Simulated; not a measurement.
# Lu2As2O8, r2SCAN: a self-consistent calculation at fixed positions

Program: an electronic-structure code (development build), plane waves with its own PAW datasets. The cell is a known structure type with other elements put in, at an estimated volume. It was generated, and needn't be a real material.

## Input

Lengths are in Å, energies in eV and positions fractional. Keys for the starting density, mixing and convergence are left out.

```yaml
crystal:
  lattice:
    - [-3.446064, 3.446064, 3.0257]
    - [3.446064, -3.446064, 3.0257]
    - [3.446064, 3.446064, -3.0257]
  atoms:
    - { symbol: Lu, position: [0.875, 0.125, 0.75] }
    - { symbol: Lu, position: [0.125, 0.875, 0.25] }
    - { symbol: As, position: [0.625, 0.375, 0.25] }
    - { symbol: As, position: [0.375, 0.625, 0.75] }
    - { symbol: O, position: [0.6443, 0.2175, 0.4268] }
    - { symbol: O, position: [0.2175, 0.2907, 0.5732] }
    - { symbol: O, position: [0.2907, 0.2175, 0.0732] }
    - { symbol: O, position: [0.2175, 0.6443, 0.9268] }
    - { symbol: O, position: [0.3557, 0.7825, 0.5732] }
    - { symbol: O, position: [0.7825, 0.3557, 0.0732] }
    - { symbol: O, position: [0.7093, 0.7825, 0.9268] }
    - { symbol: O, position: [0.7825, 0.7093, 0.4268] }
kpoints:
  mp_grid: { grid: [4, 4, 4], shift: [0.0, 0.0, 0.0] }
magnetization:
  spin_polarized: false
scf:
  occupations: { method: fermi_dirac }
  lower_state_search: "off"
hamiltonian:
  pseudopotentials: { kind: paw }
  xc: r2scan
basis:
  ecutwfc: 500
```

## Result

- Free energy: -43771.3416 eV per cell, -3647.6118 eV per atom (its zero depends on the PAW datasets)
- Energy extrapolated to zero smearing: -43771.3416 eV per cell
- Valence electrons: 128
- k-points at the start of the run: 13
- Spin: not polarised

Electrons near each atom are the smooth valence density's integral over a sphere (radii in Å: Lu 1.40, As 1.40, O 0.95). The spheres may overlap, only waves up to 11 Å⁻¹ are summed, and the values aren't ionic charges.

| Atom | Electrons |
|---|---|
| Lu 1 | 22.83 |
| Lu 2 | 22.83 |
| As 3 | 19.41 |
| As 4 | 19.41 |
| O 5 | 6.06 |
| O 6 | 6.06 |
| O 7 | 6.06 |
| O 8 | 6.06 |
| O 9 | 6.06 |
| O 10 | 6.06 |
| O 11 | 6.06 |
| O 12 | 6.06 |

Long-wave Fourier components of the smooth valence density, as its integral over the cell times exp(-iG·r), in electrons:

| h k l | d, Å | Re | Im |
|---|---|---|---|
| 0 1 0 | 4.547 | 7.12 | 0.00 |
| 0 1 -1 | 4.547 | -7.12 | 0.00 |
| 1 0 0 | 4.547 | 7.12 | 0.00 |
| 1 0 -1 | 4.547 | 7.12 | 0.00 |
| 1 -1 1 | 3.446 | -65.6 | 0.00 |
| 1 -1 -1 | 3.446 | 65.6 | 0.00 |
| 0 1 1 | 2.747 | 0.40 | 0.00 |
| 0 1 -2 | 2.747 | -0.40 | 0.00 |
| 1 0 1 | 2.747 | -0.40 | 0.00 |
| 1 0 -2 | 2.747 | -0.40 | 0.00 |
| 1 -2 0 | 2.747 | -0.40 | 0.00 |
| 1 -2 1 | 2.747 | -0.40 | 0.00 |
| 2 -1 0 | 2.747 | -0.40 | 0.00 |
| 2 -1 -1 | 2.747 | 0.40 | 0.00 |

This state isn't known to be the ground state.
